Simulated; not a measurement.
# FeNi, PBE with spin-orbit coupling: a self-consistent calculation at fixed positions

Program: an electronic-structure code (development build), plane waves with its own PAW datasets. The cell is a known structure type with other elements put in, at an estimated volume. It was generated, and needn't be a real material.

## Input

Lengths are in Å, energies in eV and positions fractional. Keys for the starting density, mixing and convergence are left out.

```yaml
crystal:
  lattice:
    - [2.7327286, 0.0, 0.0]
    - [0.0, 2.7327286, 0.0]
    - [0.0, 0.0, 2.7327286]
  atoms:
    - { symbol: Fe, position: [0.0, 0.0, 0.0], spin: 2.51, spin_axis: [0.0, 0.0, 1.0] }
    - { symbol: Ni, position: [0.5, 0.5, 0.5], spin: 1.26, spin_axis: [0.86603, 0.0, 0.5] }
kpoints:
  mp_grid: { grid: [7, 7, 7], shift: [0.5, 0.5, 0.5] }
magnetization:
  noncollinear: true
  spin_orbit: true
scf:
  occupations: { method: fermi_dirac }
hamiltonian:
  pseudopotentials: { kind: paw_fr }
  xc: pbe
basis:
  ecutwfc: 420
```

## Result

The moments were held by a constraint that the input above leaves out: spin_locking {"lock_directions": true}.

- Free energy: -10320.1987 eV per cell, -5160.0993 eV per atom (its zero depends on the PAW datasets)
- Energy extrapolated to zero smearing: -10320.1405 eV per cell
- Valence electrons: 34
- k-points at the start of the run: 100
- Spin: spinor wavefunctions
- Total spin moment of the cell: about (0.4, 0.0, 2.7) μB

Electrons near each atom are the smooth valence density's integral over a sphere (radii in Å: Fe 1.40, Ni 1.38). The spheres may overlap, only waves up to 11 Å⁻¹ are summed, and the values aren't ionic charges. The spin moments are the program's own, under a smooth weight round each atom that overlaps its neighbours', so an atom can show some of a neighbour's spin and they needn't add up to the total.

| Atom | Electrons | Spin moment (x, y, z), μB |
|---|---|---|
| Fe 1 | 16.18 | 0.01, 0.00, 2.35 |
| Ni 2 | 18.33 | 0.38, 0.00, 0.33 |

Long-wave Fourier components of the smooth valence density, as the integral over the cell of the density times exp(-iG·r), in electrons:

| h k l | d, Å | Re | Im |
|---|---|---|---|
| 0 0 1 | 2.733 | -2.18 | 0.00 |
| 0 1 0 | 2.733 | -2.18 | 0.00 |
| 1 0 0 | 2.733 | -2.18 | 0.00 |
| 0 1 1 | 1.932 | 18.2 | 0.00 |
| 0 1 -1 | 1.932 | 18.2 | 0.00 |
| 1 0 1 | 1.932 | 18.2 | 0.00 |
| 1 0 -1 | 1.932 | 18.2 | 0.00 |
| 1 1 0 | 1.932 | 18.2 | 0.00 |
| 1 -1 0 | 1.932 | 18.2 | 0.00 |
| 1 1 1 | 1.578 | -1.89 | 0.00 |
| 1 1 -1 | 1.578 | -1.89 | 0.00 |
| 1 -1 1 | 1.578 | -1.89 | 0.00 |
| 1 -1 -1 | 1.578 | -1.89 | 0.00 |
| 0 0 2 | 1.366 | 12.0 | 0.00 |
